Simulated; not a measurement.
# SnLi2S4, PBEsol: a self-consistent calculation at fixed positions

Program: an electronic-structure code (development build), plane waves with its own PAW datasets. The cell is a crystal's, with a point defect. It was generated, and needn't be a real material.

## Input

Lengths are in Å, energies in eV and positions fractional. Keys for the starting density, mixing and convergence are left out.

```yaml
crystal:
  lattice:
    - [-3.310166, 3.321743, 4.005348]
    - [3.301278, -3.340508, 4.013655]
    - [3.368691, 3.399033, -4.021129]
  atoms:
    - { symbol: Sn, position: [0.962025, 0.004993, 0.98402] }
    - { symbol: Li, position: [0.24659, 0.730998, 0.461428] }
    - { symbol: Li, position: [0.743131, 0.240154, 0.50587] }
    - { symbol: S, position: [0.005344, 0.991726, 0.438185] }
    - { symbol: S, position: [0.976902, 0.324716, 0.008552] }
    - { symbol: S, position: [0.59551, 0.628587, 0.601483] }
    - { symbol: S, position: [0.395536, 0.007012, 0.991281] }
kpoints:
  mp_grid: { grid: [4, 4, 4], shift: [0.5, 0.5, 0.5] }
magnetization:
  spin_polarized: false
scf:
  occupations: { method: fermi_dirac }
  lower_state_search: "off"
hamiltonian:
  pseudopotentials: { kind: paw }
  xc: pbesol
total_charge: -1
basis:
  ecutwfc: 420
```

## Result

- Free energy: -9892.4028 eV per cell, -1413.2004 eV per atom (its zero depends on the PAW datasets)
- Energy extrapolated to zero smearing: -9892.3257 eV per cell
- Valence electrons: 45
- k-points at the start of the run: 32
- Spin: not polarised

Electrons near each atom are the smooth valence density's integral over a sphere (radii in Å: Sn 1.40, Li 1.40, S 1.32). The spheres may overlap, only waves up to 11 Å⁻¹ are summed, and the values aren't ionic charges.

| Atom | Electrons |
|---|---|
| Sn 1 | 12.92 |
| Li 2 | 2.98 |
| Li 3 | 2.67 |
| S 4 | 5.17 |
| S 5 | 5.95 |
| S 6 | 5.36 |
| S 7 | 5.15 |

Long-wave Fourier components of the smooth valence density, as its integral over the cell times exp(-iG·r), in electrons:

| h k l | d, Å | Re | Im |
|---|---|---|---|
| 0 1 -1 | 5.162 | 13.4 | -5.45 |
| 1 0 0 | 5.139 | 12.4 | 2.95 |
| 1 0 -1 | 5.133 | 12.7 | 1.90 |
| 0 1 0 | 5.122 | 14.9 | -1.08 |
| 0 0 1 | 4.776 | 7.51 | 1.56 |
| 1 -1 0 | 4.693 | 8.74 | 4.43 |
| 1 1 -1 | 4.010 | -5.02 | -0.75 |
| 1 -1 1 | 3.360 | 2.16 | 4.30 |
| 1 -1 -1 | 3.335 | 3.18 | 0.55 |
| 1 1 -2 | 3.078 | 13.7 | -6.72 |
| 1 1 0 | 3.063 | 11.9 | -4.83 |
| 0 2 -1 | 3.051 | 8.57 | 3.82 |
| 2 0 -1 | 3.046 | 10.1 | 9.11 |
| 0 1 -2 | 2.833 | 9.54 | -7.20 |

This state isn't known to be the ground state.
